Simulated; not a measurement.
# Mg8Sb8Ba4Fe, a composed functional: a self-consistent calculation at fixed positions

Program: an electronic-structure code (development build), plane waves with its own PAW datasets. The cell is a crystal's, with a point defect. It was generated, and needn't be a real material.

## Input

Lengths are in Å, energies in eV and positions fractional. Keys for the starting density, mixing and convergence are left out.

```yaml
crystal:
  lattice:
    - [4.841727, 8.154794, 0.167608]
    - [-4.637897, 8.037113, -0.106708]
    - [0.232909, 0.029853, 7.867588]
  atoms:
    - { symbol: Mg, position: [0.165712, 0.152696, 0.614368] }
    - { symbol: Mg, position: [0.184292, 0.713666, 0.654173] }
    - { symbol: Mg, position: [0.649276, 0.150672, 0.629886] }
    - { symbol: Mg, position: [0.654409, 0.654857, 0.628524] }
    - { symbol: Mg, position: [0.356647, 0.328767, 0.401354] }
    - { symbol: Mg, position: [0.329794, 0.839747, 0.397883] }
    - { symbol: Mg, position: [0.874502, 0.310887, 0.341604] }
    - { symbol: Mg, position: [0.830466, 0.826587, 0.394282] }
    - { symbol: Sb, position: [0.172648, 0.182822, 0.256111] }
    - { symbol: Sb, position: [0.181811, 0.687715, 0.232701] }
    - { symbol: Sb, position: [0.697343, 0.187463, 0.258796] }
    - { symbol: Sb, position: [0.686777, 0.712712, 0.23399] }
    - { symbol: Sb, position: [0.37027, 0.319578, 0.737328] }
    - { symbol: Sb, position: [0.336096, 0.844729, 0.73639] }
    - { symbol: Sb, position: [0.807508, 0.335491, 0.720917] }
    - { symbol: Sb, position: [0.841939, 0.827251, 0.731121] }
    - { symbol: Ba, position: [0.980188, 0.037779, 0.991236] }
    - { symbol: Ba, position: [0.024296, 0.463212, 0.969933] }
    - { symbol: Ba, position: [0.482721, 0.02252, 0.017272] }
    - { symbol: Ba, position: [0.475979, 0.522128, 0.00404] }
    - { symbol: Fe, position: [0.474661, 0.520804, 0.557062] }
kpoints:
  mp_grid: { grid: [2, 3, 3], shift: [0.0, 0.5, 0.5] }
magnetization:
  spin_polarized: false
scf:
  occupations: { method: fermi_dirac }
  lower_state_search: "off"
hamiltonian:
  pseudopotentials: { kind: paw }
  xc: { exchange: { rpw86: 0.82, pbe: 0.18 }, correlation: pbe }
basis:
  ecutwfc: 420
```

## Result

- Free energy: -96150.6105 eV per cell, -4578.6005 eV per atom (its zero depends on the PAW datasets)
- Energy extrapolated to zero smearing: -96150.4476 eV per cell
- Valence electrons: 256
- k-points at the start of the run: 10
- Spin: not polarised

Electrons near each atom are the smooth valence density's integral over a sphere (radii in Å: Mg 1.40, Sb 1.40, Ba 1.40, Fe 1.40). The spheres may overlap, only waves up to 11 Å⁻¹ are summed, and the values aren't ionic charges.

| Atom | Electrons |
|---|---|
| Mg 1 | 8.93 |
| Mg 2 | 9.17 |
| Mg 3 | 9.15 |
| Mg 4 | 9.00 |
| Mg 5 | 8.94 |
| Mg 6 | 9.00 |
| Mg 7 | 9.10 |
| Mg 8 | 9.08 |
| Sb 9 | 13.39 |
| Sb 10 | 13.24 |
| Sb 11 | 13.31 |
| Sb 12 | 13.28 |
| Sb 13 | 13.39 |
| Sb 14 | 13.45 |
| Sb 15 | 13.27 |
| Sb 16 | 13.28 |
| Ba 17 | 7.43 |
| Ba 18 | 7.39 |
| Ba 19 | 7.44 |
| Ba 20 | 7.45 |
| Fe 21 | 15.37 |

Long-wave Fourier components of the smooth valence density, as its integral over the cell times exp(-iG·r), in electrons:

| h k l | d, Å | Re | Im |
|---|---|---|---|
| 1 0 0 | 8.260 | -18.4 | -3.18 |
| 1 1 0 | 8.094 | 20.4 | -2.04 |
| 0 1 0 | 8.085 | -6.57 | -0.83 |
| 0 0 1 | 7.857 | -38.6 | 8.68 |
| 1 0 1 | 5.854 | 17.9 | -11.4 |
| 0 1 -1 | 5.771 | 11.5 | 4.25 |
| 1 1 1 | 5.656 | -16.9 | 9.99 |
| 1 1 -1 | 5.620 | -11.2 | -9.04 |
| 1 0 -1 | 5.545 | 13.5 | 12.9 |
| 0 1 1 | 5.508 | 4.49 | -7.48 |
| 2 1 0 | 4.738 | -17.2 | -14.9 |
| 1 -1 0 | 4.733 | 13.4 | 2.97 |
| 1 2 0 | 4.639 | -15.8 | -1.32 |
| 1 -1 1 | 4.163 | -3.81 | 6.99 |

This state isn't known to be the ground state.
